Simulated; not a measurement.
# K2Cu4Br6, a composed functional: a self-consistent calculation at fixed positions

Program: an electronic-structure code (development build), plane waves with its own PAW datasets. The cell is a known structure type with other elements put in, then strained and with its atoms displaced. It was generated, and needn't be a real material.

## Input

Lengths are in Å, energies in eV and positions fractional. Keys for the starting density, mixing and convergence are left out.

```yaml
crystal:
  lattice:
    - [5.055669, 6.142745, 0.034089]
    - [4.737497, -5.888388, 0.007392]
    - [-0.024428, -0.012569, -5.542041]
  atoms:
    - { symbol: K, position: [0.685211, 0.336923, 0.752488] }
    - { symbol: K, position: [0.335411, 0.670754, 0.268353] }
    - { symbol: Cu, position: [0.832988, 0.837258, 0.997183] }
    - { symbol: Cu, position: [0.160675, 0.147698, 0.494008] }
    - { symbol: Cu, position: [0.156211, 0.158544, 0.00454] }
    - { symbol: Cu, position: [0.850898, 0.832584, 0.500478] }
    - { symbol: Br, position: [0.140203, 0.901262, 0.764589] }
    - { symbol: Br, position: [0.864409, 0.107298, 0.245506] }
    - { symbol: Br, position: [0.598417, 0.835084, 0.761451] }
    - { symbol: Br, position: [0.413559, 0.179458, 0.231598] }
    - { symbol: Br, position: [0.854859, 0.596467, 0.280764] }
    - { symbol: Br, position: [0.178106, 0.394824, 0.762686] }
kpoints:
  mp_grid: { grid: [3, 3, 3], shift: [0.5, 0.5, 0.0] }
magnetization:
  spin_polarized: false
scf:
  occupations: { method: fermi_dirac }
  lower_state_search: "off"
hamiltonian:
  pseudopotentials: { kind: paw }
  xc: { exchange: b88, correlation: none }
basis:
  ecutwfc: 420
```

## Result

- Free energy: -45924.0032 eV per cell, -3827.0003 eV per atom (its zero depends on the PAW datasets)
- Energy extrapolated to zero smearing: -45924.0031 eV per cell
- Valence electrons: 136
- k-points at the start of the run: 14
- Spin: not polarised

Electrons near each atom are the smooth valence density's integral over a sphere (radii in Å: K 1.40, Cu 1.40, Br 1.40). The spheres may overlap, only waves up to 11 Å⁻¹ are summed, and the values aren't ionic charges.

| Atom | Electrons |
|---|---|
| K 1 | 7.78 |
| K 2 | 7.78 |
| Cu 3 | 18.63 |
| Cu 4 | 18.58 |
| Cu 5 | 18.83 |
| Cu 6 | 18.70 |
| Br 7 | 6.22 |
| Br 8 | 6.19 |
| Br 9 | 6.19 |
| Br 10 | 6.16 |
| Br 11 | 6.29 |
| Br 12 | 6.27 |

Long-wave Fourier components of the smooth valence density, as its integral over the cell times exp(-iG·r), in electrons:

| h k l | d, Å | Re | Im |
|---|---|---|---|
| 1 0 0 | 7.789 | 36.4 | -0.05 |
| 0 1 0 | 7.400 | 36.7 | 0.85 |
| 1 -1 0 | 6.009 | 64.6 | -2.50 |
| 0 0 1 | 5.542 | 0.34 | -0.65 |
| 1 1 0 | 4.891 | -22.8 | -1.17 |
| 1 0 -1 | 4.536 | 1.19 | 1.01 |
| 1 0 1 | 4.496 | -4.46 | 0.23 |
| 0 1 -1 | 4.444 | -0.48 | -2.27 |
| 0 1 1 | 4.428 | 2.71 | -2.59 |
| 1 -1 -1 | 4.082 | -1.06 | 3.93 |
| 1 -1 1 | 4.066 | 2.47 | 3.88 |
| 2 0 0 | 3.895 | -34.6 | 1.34 |
| 2 -1 0 | 3.777 | 42.6 | -4.28 |
| 0 2 0 | 3.700 | -31.9 | -1.24 |

This state isn't known to be the ground state.
